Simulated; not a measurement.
# TmNa3O8V2, PBE: a self-consistent calculation at fixed positions

Program: an electronic-structure code (development build), plane waves with its own PAW datasets. The cell is disordered. It was generated, and needn't be a real material.

## Input

Lengths are in Å, energies in eV and positions fractional. Keys for the starting density, mixing and convergence are left out.

```yaml
crystal:
  lattice:
    - [5.849816, -1.045513, -0.901947]
    - [-0.91244, 5.629938, 0.373393]
    - [-0.117866, -0.595403, 6.077967]
  atoms:
    - { symbol: Tm, position: [0.172542, 0.715027, 0.902868] }
    - { symbol: Na, position: [0.698481, 0.346836, 0.057575] }
    - { symbol: Na, position: [0.791631, 0.885884, 0.161369] }
    - { symbol: O, position: [0.617424, 0.630092, 0.825171] }
    - { symbol: O, position: [0.708799, 0.501579, 0.498883] }
    - { symbol: O, position: [0.493864, 0.980324, 0.317187] }
    - { symbol: O, position: [0.283058, 0.199913, 0.008536] }
    - { symbol: O, position: [0.036324, 0.159256, 0.740943] }
    - { symbol: O, position: [0.50506, 0.646981, 0.429484] }
    - { symbol: O, position: [0.078731, 0.313273, 0.090704] }
    - { symbol: O, position: [0.324937, 0.371088, 0.774503] }
    - { symbol: V, position: [0.28312, 0.223933, 0.403561] }
    - { symbol: V, position: [0.628928, 0.990782, 0.684555] }
    - { symbol: Na, position: [0.114256, 0.645476, 0.394308] }
kpoints:
  mp_grid: { grid: [3, 4, 3], shift: [0.5, 0.0, 0.0] }
magnetization:
  spin_polarized: false
scf:
  occupations: { method: fermi_dirac }
  lower_state_search: "off"
hamiltonian:
  pseudopotentials: { kind: paw }
  xc: pbe
basis:
  ecutwfc: 420
```

## Result

- Free energy: -27717.5227 eV per cell, -1979.8231 eV per atom (its zero depends on the PAW datasets)
- Energy extrapolated to zero smearing: -27717.1474 eV per cell
- Valence electrons: 124
- k-points at the start of the run: 19
- Spin: not polarised

Electrons near each atom are the smooth valence density's integral over a sphere (radii in Å: Tm 1.40, Na 1.40, O 0.95, V 1.40). The spheres may overlap, only waves up to 11 Å⁻¹ are summed, and the values aren't ionic charges.

| Atom | Electrons |
|---|---|
| Tm 1 | 20.74 |
| Na 2 | 8.45 |
| Na 3 | 8.39 |
| O 4 | 5.46 |
| O 5 | 5.39 |
| O 6 | 5.47 |
| O 7 | 5.44 |
| O 8 | 5.44 |
| O 9 | 5.42 |
| O 10 | 5.51 |
| O 11 | 5.42 |
| V 12 | 11.68 |
| V 13 | 11.70 |
| Na 14 | 8.43 |

Long-wave Fourier components of the smooth valence density, as its integral over the cell times exp(-iG·r), in electrons:

| h k l | d, Å | Re | Im |
|---|---|---|---|
| 0 0 1 | 6.016 | 8.78 | 6.04 |
| 1 0 0 | 5.577 | -5.14 | -15.5 |
| 0 1 0 | 5.363 | -3.20 | 4.51 |
| 1 -1 0 | 4.775 | -2.53 | 3.50 |
| 1 0 -1 | 4.490 | 11.0 | -4.58 |
| 0 1 -1 | 4.183 | 4.13 | 4.06 |
| 1 -1 -1 | 3.876 | -2.66 | 1.25 |
| 0 1 1 | 3.845 | -9.02 | 2.35 |
| 1 0 1 | 3.781 | 17.2 | -5.28 |
| 1 -1 1 | 3.618 | -14.4 | -7.03 |
| 1 1 0 | 3.334 | -7.54 | 10.9 |
| 1 1 -1 | 3.128 | 16.4 | -5.41 |
| 0 0 2 | 3.008 | 5.53 | 19.2 |
| 2 -1 0 | 2.920 | -13.2 | 4.17 |

This state isn't known to be the ground state.
